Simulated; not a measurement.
# SmCuGa3, PBEsol +U with spin-orbit coupling: a self-consistent calculation at fixed positions

Program: an electronic-structure code (development build), plane waves with its own PAW datasets. The cell is strained, with displaced atoms. It was generated, and needn't be a real material.

## Input

Lengths are in Å, energies in eV and positions fractional. Keys for the starting density, mixing and convergence are left out.

```yaml
crystal:
  lattice:
    - [0.067549, 4.117869, 0.133454]
    - [4.110137, 0.067549, 0.055535]
    - [2.018107, 1.922726, -5.041649]
  atoms:
    - { symbol: Sm, position: [0.158083, 0.114362, 0.679355] }
    - { symbol: Cu, position: [0.463637, 0.519379, 0.963735] }
    - { symbol: Ga, position: [0.906946, 0.423545, 0.197906] }
    - { symbol: Ga, position: [0.381309, 0.92011, 0.204048] }
    - { symbol: Ga, position: [0.751625, 0.731288, 0.518077] }
kpoints:
  mp_grid: { grid: [5, 5, 4], shift: [0.0, 0.5, 0.5] }
magnetization:
  noncollinear: true
  spin_orbit: true
scf:
  occupations: { method: gaussian, width: 0.0115 }
hamiltonian:
  pseudopotentials: { kind: paw_fr }
  xc: pbesol
  hubbard:
    projectors: all-electron-ortho-atomic
    sites: [{ species: Sm, l: f, u_eff: 3.45 }]
basis:
  ecutwfc: 420
```

## Result

- Free energy: -25969.5936 eV per cell, -5193.9187 eV per atom (its zero depends on the PAW datasets)
- Energy extrapolated to zero smearing: -25969.5935 eV per cell
- Valence electrons: 74
- k-points at the start of the run: 50
- Spin: spinor wavefunctions, with every site's spin moment under 0.01 μB

Electrons near each atom are the smooth valence density's integral over a sphere (radii in Å: Sm 1.40, Cu 1.40, Ga 1.40). The spheres may overlap, only waves up to 11 Å⁻¹ are summed, and the values aren't ionic charges.

| Atom | Electrons |
|---|---|
| Sm 1 | 13.80 |
| Cu 2 | 18.96 |
| Ga 3 | 12.27 |
| Ga 4 | 12.25 |
| Ga 5 | 12.37 |

Eigenvalues of the Hubbard occupation matrices (spin and orbital together):

- Sm 1 4f: 0.00 0.00 0.01 0.01 0.01 0.01 0.01 0.01 0.89 0.89 0.96 0.96 0.96 0.96

Long-wave Fourier components of the smooth valence density, as its integral over the cell times exp(-iG·r), in electrons:

| h k l | d, Å | Re | Im |
|---|---|---|---|
| 0 0 1 | 5.127 | 6.96 | -4.90 |
| 1 0 0 | 3.903 | -8.66 | -3.72 |
| 0 1 0 | 3.847 | -9.15 | 5.30 |
| 0 1 1 | 3.780 | -13.1 | -1.82 |
| 1 0 1 | 3.732 | -10.7 | -9.15 |
| 1 1 1 | 2.952 | 12.9 | 9.17 |
| 1 -1 0 | 2.861 | 12.7 | -1.55 |
| 1 0 -1 | 2.716 | -19.2 | -9.02 |
| 0 1 -1 | 2.661 | -18.5 | -6.71 |
| 1 1 0 | 2.633 | -2.68 | -22.3 |
| 0 1 2 | 2.595 | -19.6 | 2.82 |
| 0 0 2 | 2.563 | 2.04 | -11.2 |
| 1 0 2 | 2.548 | -16.3 | 0.51 |
| 1 -1 -1 | 2.527 | -1.91 | -19.8 |

A later search on this cell and these settings reached a state 765 meV per atom lower, so the state above isn't the ground state. An open f shell has many self-consistent states, and a run often ends in a higher one.
